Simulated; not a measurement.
# Cu8Ba2S5Se, r2SCAN: a self-consistent calculation at fixed positions

Program: an electronic-structure code (development build), plane waves with its own PAW datasets. The cell is a crystal's, with a point defect. It was generated, and needn't be a real material.

## Input

Lengths are in Å, energies in eV and positions fractional. Keys for the starting density, mixing and convergence are left out.

```yaml
crystal:
  lattice:
    - [4.156133, 0.003449, -0.007306]
    - [2.072175, -7.139711, -0.009821]
    - [0.018675, -0.009229, -10.682972]
  atoms:
    - { symbol: Cu, position: [0.081156, 0.787189, 0.474976] }
    - { symbol: Cu, position: [0.931419, 0.218764, 0.971404] }
    - { symbol: Cu, position: [0.876054, 0.215003, 0.523694] }
    - { symbol: Cu, position: [0.132157, 0.791442, 0.045445] }
    - { symbol: Ba, position: [0.244858, 0.527121, 0.747332] }
    - { symbol: Ba, position: [0.768507, 0.489039, 0.243212] }
    - { symbol: S, position: [0.076406, 0.867498, 0.250387] }
    - { symbol: S, position: [0.949621, 0.122648, 0.756541] }
    - { symbol: S, position: [0.64525, 0.705243, 0.560926] }
    - { symbol: S, position: [0.321316, 0.312625, 0.052] }
    - { symbol: Se, position: [0.343255, 0.287578, 0.439635] }
    - { symbol: S, position: [0.65002, 0.703328, 0.952065] }
    - { symbol: Cu, position: [0.483518, 0.001439, 0.630056] }
    - { symbol: Cu, position: [0.484681, 0.993026, 0.11761] }
    - { symbol: Cu, position: [0.510701, 0.992859, 0.369937] }
    - { symbol: Cu, position: [0.485854, 0.010199, 0.872571] }
kpoints:
  mp_grid: { grid: [5, 3, 2], shift: [0.5, 0.0, 0.5] }
magnetization:
  spin_polarized: false
scf:
  occupations: { method: gaussian, width: 0.0219 }
  lower_state_search: "off"
hamiltonian:
  pseudopotentials: { kind: paw }
  xc: r2scan
total_charge: -1
basis:
  ecutwfc: 500
```

## Result

- Free energy: -74986.0086 eV per cell, -4686.6255 eV per atom (its zero depends on the PAW datasets)
- Energy extrapolated to zero smearing: -74986.0080 eV per cell
- Valence electrons: 219
- k-points at the start of the run: 15
- Spin: not polarised

Electrons near each atom are the smooth valence density's integral over a sphere (radii in Å: Cu 1.40, Ba 1.40, S 1.32, Se 1.40). The spheres may overlap, only waves up to 11 Å⁻¹ are summed, and the values aren't ionic charges.

| Atom | Electrons |
|---|---|
| Cu 1 | 18.53 |
| Cu 2 | 18.67 |
| Cu 3 | 18.59 |
| Cu 4 | 18.66 |
| Ba 5 | 7.36 |
| Ba 6 | 7.37 |
| S 7 | 5.42 |
| S 8 | 5.37 |
| S 9 | 5.48 |
| S 10 | 5.50 |
| Se 11 | 15.34 |
| S 12 | 5.43 |
| Cu 13 | 18.49 |
| Cu 14 | 18.43 |
| Cu 15 | 18.56 |
| Cu 16 | 18.50 |

Long-wave Fourier components of the smooth valence density, as its integral over the cell times exp(-iG·r), in electrons:

| h k l | d, Å | Re | Im |
|---|---|---|---|
| 0 0 1 | 10.683 | -7.76 | -5.00 |
| 0 1 0 | 7.141 | 71.2 | -8.23 |
| 0 1 1 | 5.942 | 12.8 | 8.63 |
| 0 1 -1 | 5.932 | -8.37 | 6.07 |
| 0 0 2 | 5.341 | 61.0 | 2.86 |
| 0 1 2 | 4.281 | 25.4 | -9.87 |
| 0 1 -2 | 4.274 | -0.05 | -7.61 |
| 1 0 0 | 3.992 | -18.7 | -13.8 |
| 1 1 0 | 3.989 | -24.5 | -0.73 |
| 1 0 1 | 3.743 | -2.01 | -3.11 |
| 1 1 1 | 3.742 | 10.6 | -15.7 |
| 1 0 -1 | 3.736 | 9.20 | -2.69 |
| 1 1 -1 | 3.732 | -3.87 | -16.5 |
| 0 2 0 | 3.571 | -4.18 | 5.97 |

This state isn't known to be the ground state.
